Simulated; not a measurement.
# H8Na2Ga2, PBE: a self-consistent calculation at fixed positions

Program: an electronic-structure code (development build), plane waves with its own PAW datasets. The cell is strained, with displaced atoms. It was generated, and needn't be a real material.

## Input

Lengths are in Å, energies in eV and positions fractional. Keys for the starting density, mixing and convergence are left out.

```yaml
crystal:
  lattice:
    - [3.568155, 3.26172, -0.014082]
    - [3.529959, -3.220173, -0.01516]
    - [0.029332, -0.001176, -7.126164]
  atoms:
    - { symbol: H, position: [0.166371, 0.204314, 0.755552] }
    - { symbol: H, position: [0.818708, 0.80215, 0.252709] }
    - { symbol: H, position: [0.190156, 0.174322, 0.249636] }
    - { symbol: H, position: [0.797874, 0.822899, 0.744137] }
    - { symbol: H, position: [0.687155, 0.302424, 0.568662] }
    - { symbol: H, position: [0.308212, 0.693638, 0.063044] }
    - { symbol: H, position: [0.308849, 0.680885, 0.430881] }
    - { symbol: H, position: [0.689347, 0.312824, 0.923596] }
    - { symbol: Na, position: [0.358912, 0.65024, 0.750217] }
    - { symbol: Na, position: [0.651316, 0.355077, 0.256582] }
    - { symbol: Ga, position: [0.843183, 0.164188, 0.746653] }
    - { symbol: Ga, position: [0.156173, 0.848407, 0.255867] }
kpoints:
  mp_grid: { grid: [4, 4, 3], shift: [0.5, 0.0, 0.5] }
magnetization:
  spin_polarized: false
scf:
  occupations: { method: fermi_dirac }
  lower_state_search: "off"
hamiltonian:
  pseudopotentials: { kind: paw }
  xc: pbe
basis:
  ecutwfc: 420
```

## Result

- Free energy: -10666.9295 eV per cell, -888.9108 eV per atom (its zero depends on the PAW datasets)
- Energy extrapolated to zero smearing: -10666.9295 eV per cell
- Valence electrons: 52
- k-points at the start of the run: 24
- Spin: not polarised

Electrons near each atom are the smooth valence density's integral over a sphere (radii in Å: H 0.66, Na 1.40, Ga 1.40). The spheres may overlap, only waves up to 11 Å⁻¹ are summed, and the values aren't ionic charges.

| Atom | Electrons |
|---|---|
| H 1 | 0.68 |
| H 2 | 0.66 |
| H 3 | 0.68 |
| H 4 | 0.66 |
| H 5 | 0.69 |
| H 6 | 0.66 |
| H 7 | 0.68 |
| H 8 | 0.68 |
| Na 9 | 8.20 |
| Na 10 | 8.19 |
| Ga 11 | 12.49 |
| Ga 12 | 12.39 |

Long-wave Fourier components of the smooth valence density, as the integral over the cell of the density times exp(-iG·r), in electrons:

| h k l | d, Å | Re | Im |
|---|---|---|---|
| 0 0 1 | 7.126 | -1.03 | 0.10 |
| 1 0 0 | 4.814 | 2.97 | 0.40 |
| 0 1 0 | 4.758 | 2.81 | -0.32 |
| 1 0 1 | 3.999 | -7.23 | -0.67 |
| 1 0 -1 | 3.979 | 6.91 | 0.21 |
| 0 1 1 | 3.968 | 6.91 | -0.39 |
| 0 1 -1 | 3.947 | -7.18 | 0.66 |
| 0 0 2 | 3.563 | -34.8 | 1.03 |
| 1 1 0 | 3.549 | 34.7 | -1.42 |
| 1 -1 0 | 3.241 | -10.3 | -0.09 |
| 1 1 1 | 3.187 | -0.55 | -0.09 |
| 1 1 -1 | 3.166 | -1.06 | -0.16 |
| 1 -1 -1 | 2.950 | 29.0 | 0.93 |
| 1 -1 1 | 2.950 | -28.5 | -0.20 |

This state isn't known to be the ground state.
